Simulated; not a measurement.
# Ti2Pd2, r2SCANh: a self-consistent calculation at fixed positions

Program: an electronic-structure code (development build), plane waves with its own PAW datasets. The cell is strained, with displaced atoms. It was generated, and needn't be a real material.

## Input

Lengths are in Å, energies in eV and positions fractional. Keys for the starting density, mixing and convergence are left out.

```yaml
crystal:
  lattice:
    - [6.594498, -0.063363, 0.009321]
    - [-0.031682, 3.198212, -0.008339]
    - [0.00466, -0.008339, 3.210322]
  atoms:
    - { symbol: Ti, position: [0.215711, 0.503458, 0.541196] }
    - { symbol: Ti, position: [0.756026, 0.566796, 0.441635] }
    - { symbol: Pd, position: [0.977418, 0.070683, 0.959463] }
    - { symbol: Pd, position: [0.459406, 0.882231, 0.023624] }
kpoints:
  mp_grid: { grid: [2, 4, 4], shift: [0, 0, 0] }
magnetization:
  spin_polarized: false
scf:
  occupations: { method: fermi_dirac }
hamiltonian:
  pseudopotentials: { kind: paw }
  xc: r2scanh
basis:
  ecutwfc: 500
```

## Result

The hybrid ran on the mesh above. Its free energy and density were then corrected to a 3×6×6 mesh, by adding the change that an r2SCAN run showed between the two meshes.

- Free energy: -18979.2744 eV per cell, -4744.8186 eV per atom (its zero depends on the PAW datasets)
- Valence electrons: 60
- k-points at the start of the run: 20
- Spin: not polarised

Electrons near each atom are the smooth valence density's integral over a sphere (radii in Å: Ti 1.40, Pd 1.40). The spheres may overlap, only waves up to 11 Å⁻¹ are summed, and the values aren't ionic charges.

| Atom | Electrons |
|---|---|
| Ti 1 | 10.85 |
| Ti 2 | 10.73 |
| Pd 3 | 17.56 |
| Pd 4 | 17.39 |

Long-wave Fourier components of the smooth valence density, as its integral over the cell times exp(-iG·r), in electrons:

| h k l | d, Å | Re | Im |
|---|---|---|---|
| 1 0 0 | 6.593 | 3.01 | -1.58 |
| 2 0 0 | 3.297 | 8.20 | 7.01 |
| 0 0 1 | 3.210 | 9.64 | 0.51 |
| 0 1 0 | 3.198 | 5.63 | 6.27 |
| 1 -1 0 | 2.900 | 0.37 | 12.0 |
| 1 0 1 | 2.889 | 1.68 | 3.56 |
| 1 0 -1 | 2.883 | -5.12 | -5.91 |
| 1 1 0 | 2.855 | 0.28 | -12.2 |
| 2 -1 0 | 2.318 | 25.9 | 8.29 |
| 2 0 1 | 2.303 | 26.9 | 10.3 |
| 2 0 -1 | 2.297 | 25.3 | 6.84 |
| 2 1 0 | 2.273 | 21.3 | 6.47 |
| 0 1 -1 | 2.271 | 21.5 | -1.47 |
| 0 1 1 | 2.260 | 26.6 | 1.40 |

This state isn't known to be the ground state.
